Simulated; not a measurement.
# Sr2Cu2S4, r2SCAN: a self-consistent calculation at fixed positions

Program: an electronic-structure code (development build), plane waves with its own PAW datasets. The cell is a known structure type with other elements put in, at an estimated volume. It was generated, and needn't be a real material.

## Input

Lengths are in Å, energies in eV and positions fractional. Keys for the starting density, mixing and convergence are left out.

```yaml
crystal:
  lattice:
    - [4.55939217, 0.0, 0.0]
    - [0.0, 4.55939217, 0.0]
    - [0.0, 0.0, 8.92514928]
  atoms:
    - { symbol: Sr, position: [0.25, 0.25, 0.6975] }
    - { symbol: Sr, position: [0.75, 0.75, 0.3025] }
    - { symbol: Cu, position: [0.25, 0.25, 0.0933] }
    - { symbol: Cu, position: [0.75, 0.75, 0.9067] }
    - { symbol: S, position: [0.25, 0.25, 0.3488] }
    - { symbol: S, position: [0.75, 0.75, 0.6512] }
    - { symbol: S, position: [0.75, 0.25, 0.0] }
    - { symbol: S, position: [0.25, 0.75, 0.0] }
kpoints:
  mp_grid: { grid: [4, 4, 2], shift: [0.5, 0.5, 0.0] }
magnetization:
  spin_polarized: true
scf:
  occupations: { method: fermi_dirac }
hamiltonian:
  pseudopotentials: { kind: paw }
  xc: r2scan
basis:
  ecutwfc: 500
```

## Result

- Free energy: -24005.9937 eV per cell, -3000.7492 eV per atom (its zero depends on the PAW datasets)
- Energy extrapolated to zero smearing: -24005.9249 eV per cell
- Valence electrons: 82
- k-points at the start of the run: 6
- Spin: collinear, with every site's spin moment under 0.01 μB

Electrons near each atom are the smooth valence density's integral over a sphere (radii in Å: Sr 1.40, Cu 1.40, S 1.32). The spheres may overlap, only waves up to 11 Å⁻¹ are summed, and the values aren't ionic charges.

| Atom | Electrons |
|---|---|
| Sr 1 | 7.92 |
| Sr 2 | 7.92 |
| Cu 3 | 18.64 |
| Cu 4 | 18.64 |
| S 5 | 5.34 |
| S 6 | 5.34 |
| S 7 | 5.34 |
| S 8 | 5.34 |

Long-wave Fourier components of the smooth valence density, as its integral over the cell times exp(-iG·r), in electrons:

| h k l | d, Å | Re | Im |
|---|---|---|---|
| 0 0 1 | 8.925 | 29.2 | 0.00 |
| 0 0 2 | 4.463 | 8.06 | 0.00 |
| 0 1 1 | 4.060 | -12.9 | 0.00 |
| 0 1 -1 | 4.060 | 12.9 | 0.00 |
| 1 0 1 | 4.060 | -12.9 | 0.00 |
| 1 0 -1 | 4.060 | 12.9 | 0.00 |
| 1 1 0 | 3.224 | -39.9 | 0.00 |
| 1 -1 0 | 3.224 | 39.9 | 0.00 |
| 0 1 2 | 3.189 | -27.9 | 0.00 |
| 0 1 -2 | 3.189 | 27.9 | 0.00 |
| 1 0 2 | 3.189 | -27.9 | 0.00 |
| 1 0 -2 | 3.189 | 27.9 | 0.00 |
| 1 1 1 | 3.032 | -12.8 | 0.00 |
| 1 1 -1 | 3.032 | -12.8 | 0.00 |

This state isn't known to be the ground state.
